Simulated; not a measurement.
# ThH2, PBE: a self-consistent calculation at fixed positions

Program: an electronic-structure code (development build), plane waves with its own PAW datasets. The cell matches entry 2310939 of the Crystallography Open Database, at 1.035 times its volume per atom.

## Input

Lengths are in Å, energies in eV and positions fractional. Keys for the starting density, mixing and convergence are left out.

```yaml
crystal:
  lattice:
    - [-2.073433, 2.073433, 2.543748]
    - [2.073433, -2.073433, 2.543748]
    - [2.073433, 2.073433, -2.543748]
  atoms:
    - { symbol: Th, position: [0.0, 0.0, 0.0] }
    - { symbol: H, position: [0.75, 0.25, 0.5] }
    - { symbol: H, position: [0.25, 0.75, 0.5] }
kpoints:
  mp_grid: { grid: [6, 6, 6], shift: [0.0, 0.0, 0.0] }
magnetization:
  spin_polarized: false
scf:
  occupations: { method: fermi_dirac }
  lower_state_search: "off"
hamiltonian:
  pseudopotentials: { kind: paw }
  xc: pbe
basis:
  ecutwfc: 420
```

## Result

- Free energy: -13266.8141 eV per cell, -4422.2714 eV per atom (its zero depends on the PAW datasets)
- Energy extrapolated to zero smearing: -13266.7917 eV per cell
- Valence electrons: 14
- k-points at the start of the run: 30
- Spin: not polarised

Electrons near each atom are the smooth valence density's integral over a sphere (radii in Å: Th 1.40, H 0.66). The spheres may overlap, only waves up to 11 Å⁻¹ are summed, and the values aren't ionic charges.

| Atom | Electrons |
|---|---|
| Th 1 | 8.48 |
| H 2 | 0.67 |
| H 3 | 0.67 |

Long-wave Fourier components of the smooth valence density, as its integral over the cell times exp(-iG·r), in electrons:

| h k l | d, Å | Re | Im |
|---|---|---|---|
| 0 1 0 | 3.214 | 4.24 | 0.00 |
| 0 1 -1 | 3.214 | 4.24 | 0.00 |
| 1 0 0 | 3.214 | 4.24 | 0.00 |
| 1 0 -1 | 3.214 | 4.24 | 0.00 |
| 0 0 1 | 2.932 | 2.24 | 0.00 |
| 1 -1 0 | 2.932 | 2.24 | 0.00 |
| 1 1 -1 | 2.544 | 1.39 | 0.00 |
| 1 -1 1 | 2.073 | 2.25 | 0.00 |
| 1 -1 -1 | 2.073 | 2.25 | 0.00 |
| 0 2 -1 | 1.921 | 1.75 | 0.00 |
| 1 1 0 | 1.921 | 1.75 | 0.00 |
| 1 1 -2 | 1.921 | 1.75 | 0.00 |
| 2 0 -1 | 1.921 | 1.75 | 0.00 |
| 0 1 1 | 1.742 | 0.38 | 0.00 |

This state isn't known to be the ground state.
